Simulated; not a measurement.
# GdS2Na, LDA +U: a self-consistent calculation at fixed positions

Program: an electronic-structure code (development build), plane waves with its own PAW datasets. The cell is strained, with displaced atoms. It was generated, and needn't be a real material.

## Input

Lengths are in Å, energies in eV and positions fractional. Keys for the starting density, mixing and convergence are left out.

```yaml
crystal:
  lattice:
    - [4.074884, -0.033412, 0.013956]
    - [-2.066378, 3.631205, 0.034716]
    - [0.042392, -2.32997, 6.800879]
  atoms:
    - { symbol: Gd, position: [0.034676, 0.009228, 0.014264], spin: 7.0 }
    - { symbol: S, position: [0.22838, 0.545154, 0.7759] }
    - { symbol: S, position: [0.704858, 0.477523, 0.228199] }
    - { symbol: Na, position: [0.530778, 0.02161, 0.504973] }
kpoints:
  mp_grid: { grid: [5, 5, 3], shift: [0.5, 0.5, 0.0] }
magnetization:
  spin_polarized: true
scf:
  occupations: { method: fermi_dirac }
hamiltonian:
  pseudopotentials: { kind: paw }
  xc: lda
  hubbard:
    projectors: all-electron-ortho-atomic
    sites: [{ species: Gd, l: f, u_eff: 2.6 }, { species: S, l: p, u_eff: 0.0 }]
    v: [{ species: [Gd, S], l: [f, p], v: 1.48, r_cut: 3.112 }]
basis:
  ecutwfc: 420
```

## Result

- Free energy: -12339.5401 eV per cell, -3084.8850 eV per atom (its zero depends on the PAW datasets)
- Energy extrapolated to zero smearing: -12339.5401 eV per cell
- Valence electrons: 39
- k-points at the start of the run: 38
- Spin: collinear
- Total spin moment of the cell: about 7.0 μB

Electrons near each atom are the smooth valence density's integral over a sphere (radii in Å: Gd 1.40, S 1.32, Na 1.40). The spheres may overlap, only waves up to 11 Å⁻¹ are summed, and the values aren't ionic charges. The spin moments are the program's own, from other spheres that don't overlap.

| Atom | Electrons | Spin moment, μB |
|---|---|---|
| Gd 1 | 15.68 | 6.86 |
| S 2 | 5.29 | -0.01 |
| S 3 | 5.35 | -0.01 |
| Na 4 | 8.22 | 0.00 |

Long-wave Fourier components of the smooth valence density, as its integral over the cell times exp(-iG·r), in electrons:

| h k l | d, Å | Re | Im |
|---|---|---|---|
| 0 0 1 | 6.827 | 8.96 | -1.13 |
| 0 1 -1 | 3.544 | 5.19 | 1.08 |
| 1 -1 0 | 3.524 | 3.61 | -1.75 |
| 1 0 0 | 3.484 | 3.96 | -1.28 |
| 0 1 0 | 3.433 | 12.0 | -1.15 |
| 0 0 2 | 3.414 | 12.1 | -2.34 |
| 1 -1 1 | 3.369 | 11.8 | -5.19 |
| 1 0 -1 | 3.315 | 11.9 | -3.98 |
| 1 -1 -1 | 2.938 | 21.5 | 0.56 |
| 1 0 1 | 2.927 | 21.0 | -3.55 |
| 0 1 -2 | 2.920 | 21.7 | 0.52 |
| 0 1 1 | 2.742 | 1.54 | -0.20 |
| 1 -1 2 | 2.686 | 1.88 | -2.59 |
| 1 0 -2 | 2.649 | 2.10 | 0.20 |

This state isn't known to be the ground state.
